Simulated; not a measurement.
# MnF3Co, r2SCAN: a self-consistent calculation at fixed positions

Program: an electronic-structure code (development build), plane waves with its own PAW datasets. The cell is a known structure type with other elements put in, at an estimated volume. It was generated, and needn't be a real material.

## Input

Lengths are in Å, energies in eV and positions fractional. Keys for the starting density, mixing and convergence are left out.

```yaml
crystal:
  lattice:
    - [3.6393554, 0.0, 0.0]
    - [0.0, 3.6393554, 0.0]
    - [0.0, 0.0, 3.6393554]
  atoms:
    - { symbol: Mn, position: [0.0, 0.0, 0.0] }
    - { symbol: F, position: [0.0, 0.5, 0.5] }
    - { symbol: F, position: [0.5, 0.0, 0.5] }
    - { symbol: F, position: [0.5, 0.5, 0.0] }
    - { symbol: Co, position: [0.5, 0.5, 0.5] }
kpoints:
  mp_grid: { grid: [5, 5, 5], shift: [0.5, 0.5, 0.5] }
magnetization:
  spin_polarized: false
scf:
  occupations: { method: fermi_dirac }
  lower_state_search: "off"
hamiltonian:
  pseudopotentials: { kind: paw }
  xc: r2scan
basis:
  ecutwfc: 500
```

## Result

- Free energy: -11457.6097 eV per cell, -2291.5219 eV per atom (its zero depends on the PAW datasets)
- Energy extrapolated to zero smearing: -11457.4376 eV per cell
- Valence electrons: 53
- k-points at the start of the run: 10
- Spin: not polarised

Electrons near each atom are the smooth valence density's integral over a sphere (radii in Å: Mn 1.40, F 0.96, Co 1.39). The spheres may overlap, only waves up to 11 Å⁻¹ are summed, and the values aren't ionic charges.

| Atom | Electrons |
|---|---|
| Mn 1 | 13.96 |
| F 2 | 6.84 |
| F 3 | 6.84 |
| F 4 | 6.84 |
| Co 5 | 18.68 |

Long-wave Fourier components of the smooth valence density, as its integral over the cell times exp(-iG·r), in electrons:

| h k l | d, Å | Re | Im |
|---|---|---|---|
| 0 0 1 | 3.639 | -8.01 | 0.00 |
| 0 1 0 | 3.639 | -8.01 | 0.00 |
| 1 0 0 | 3.639 | -8.01 | 0.00 |
| 0 1 1 | 2.573 | 16.1 | 0.00 |
| 0 1 -1 | 2.573 | 16.1 | 0.00 |
| 1 0 1 | 2.573 | 16.1 | 0.00 |
| 1 0 -1 | 2.573 | 16.1 | 0.00 |
| 1 1 0 | 2.573 | 16.1 | 0.00 |
| 1 -1 0 | 2.573 | 16.1 | 0.00 |
| 1 1 1 | 2.101 | 10.6 | 0.00 |
| 1 1 -1 | 2.101 | 10.6 | 0.00 |
| 1 -1 1 | 2.101 | 10.6 | 0.00 |
| 1 -1 -1 | 2.101 | 10.6 | 0.00 |
| 0 0 2 | 1.820 | 26.7 | 0.00 |

A later search on this cell and these settings reached a state 66 meV per atom lower, so the state above isn't the ground state.
